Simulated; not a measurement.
# Sr3V2O8, a composed functional: a self-consistent calculation at fixed positions

Program: an electronic-structure code (development build), plane waves with its own PAW datasets. The cell is strained, with displaced atoms. It was generated, and needn't be a real material.

## Input

Lengths are in Å, energies in eV and positions fractional. Keys for the starting density, mixing and convergence are left out.

```yaml
crystal:
  lattice:
    - [2.85413338, 1.64139742, 6.89218048]
    - [-2.9121405, 1.63400136, 6.91830664]
    - [-0.03540875, -3.33088247, 6.91868208]
  atoms:
    - { symbol: Sr, position: [0.00197875, 0.99411907, 0.00089385] }
    - { symbol: Sr, position: [0.79493726, 0.79099555, 0.79992712] }
    - { symbol: Sr, position: [0.194372, 0.22641474, 0.18263279] }
    - { symbol: V, position: [0.60493564, 0.57284572, 0.59652734] }
    - { symbol: V, position: [0.42647505, 0.4097337, 0.39629333] }
    - { symbol: O, position: [0.65929219, 0.68175403, 0.67526951] }
    - { symbol: O, position: [0.33367111, 0.33175389, 0.31957052] }
    - { symbol: O, position: [0.74224336, 0.22351399, 0.73220507] }
    - { symbol: O, position: [0.71718782, 0.7245762, 0.25971063] }
    - { symbol: O, position: [0.25589938, 0.71226058, 0.73959437] }
    - { symbol: O, position: [0.27613529, 0.75362474, 0.26039086] }
    - { symbol: O, position: [0.75961879, 0.27529882, 0.25337853] }
    - { symbol: O, position: [0.28450024, 0.25727842, 0.75615953] }
kpoints:
  mp_grid: { grid: [4, 4, 4], shift: [0.5, 0.5, 0.0] }
magnetization:
  spin_polarized: false
scf:
  occupations: { method: fermi_dirac, width: 0.0592 }
  lower_state_search: "off"
hamiltonian:
  pseudopotentials: { kind: paw }
  xc: { exchange: pbe, correlation: lyp }
basis:
  ecutwfc: 420
```

## Result

- Free energy: -21019.9527 eV per cell, -1616.9194 eV per atom (its zero depends on the PAW datasets)
- Energy extrapolated to zero smearing: -21019.9527 eV per cell
- Valence electrons: 104
- k-points at the start of the run: 32
- Spin: not polarised

Electrons near each atom are the smooth valence density's integral over a sphere (radii in Å: Sr 1.40, V 1.40, O 0.95). The spheres may overlap, only waves up to 11 Å⁻¹ are summed, and the values aren't ionic charges.

| Atom | Electrons |
|---|---|
| Sr 1 | 7.95 |
| Sr 2 | 7.96 |
| Sr 3 | 7.96 |
| V 4 | 15.39 |
| V 5 | 15.33 |
| O 6 | 5.71 |
| O 7 | 5.68 |
| O 8 | 5.74 |
| O 9 | 5.78 |
| O 10 | 5.74 |
| O 11 | 5.76 |
| O 12 | 5.82 |
| O 13 | 5.71 |

Long-wave Fourier components of the smooth valence density, as its integral over the cell times exp(-iG·r), in electrons:

| h k l | d, Å | Re | Im |
|---|---|---|---|
| 1 1 1 | 6.909 | 0.47 | -0.54 |
| 0 1 0 | 4.849 | -15.7 | -0.77 |
| 1 0 0 | 4.842 | -15.5 | 1.68 |
| 0 0 1 | 4.838 | -11.3 | -0.18 |
| 0 1 1 | 4.517 | 8.32 | 1.48 |
| 1 0 1 | 4.481 | 8.88 | -2.34 |
| 1 1 0 | 4.471 | 10.0 | -0.36 |
| 1 2 1 | 3.601 | -12.9 | 0.03 |
| 1 1 2 | 3.596 | -16.4 | -1.07 |
| 2 1 1 | 3.577 | -14.7 | 1.51 |
| 2 2 2 | 3.455 | -25.0 | 0.14 |
| 1 2 2 | 3.206 | 21.3 | 1.39 |
| 2 1 2 | 3.179 | 22.3 | -0.28 |
| 2 2 1 | 3.175 | 21.5 | -0.46 |

This state isn't known to be the ground state.
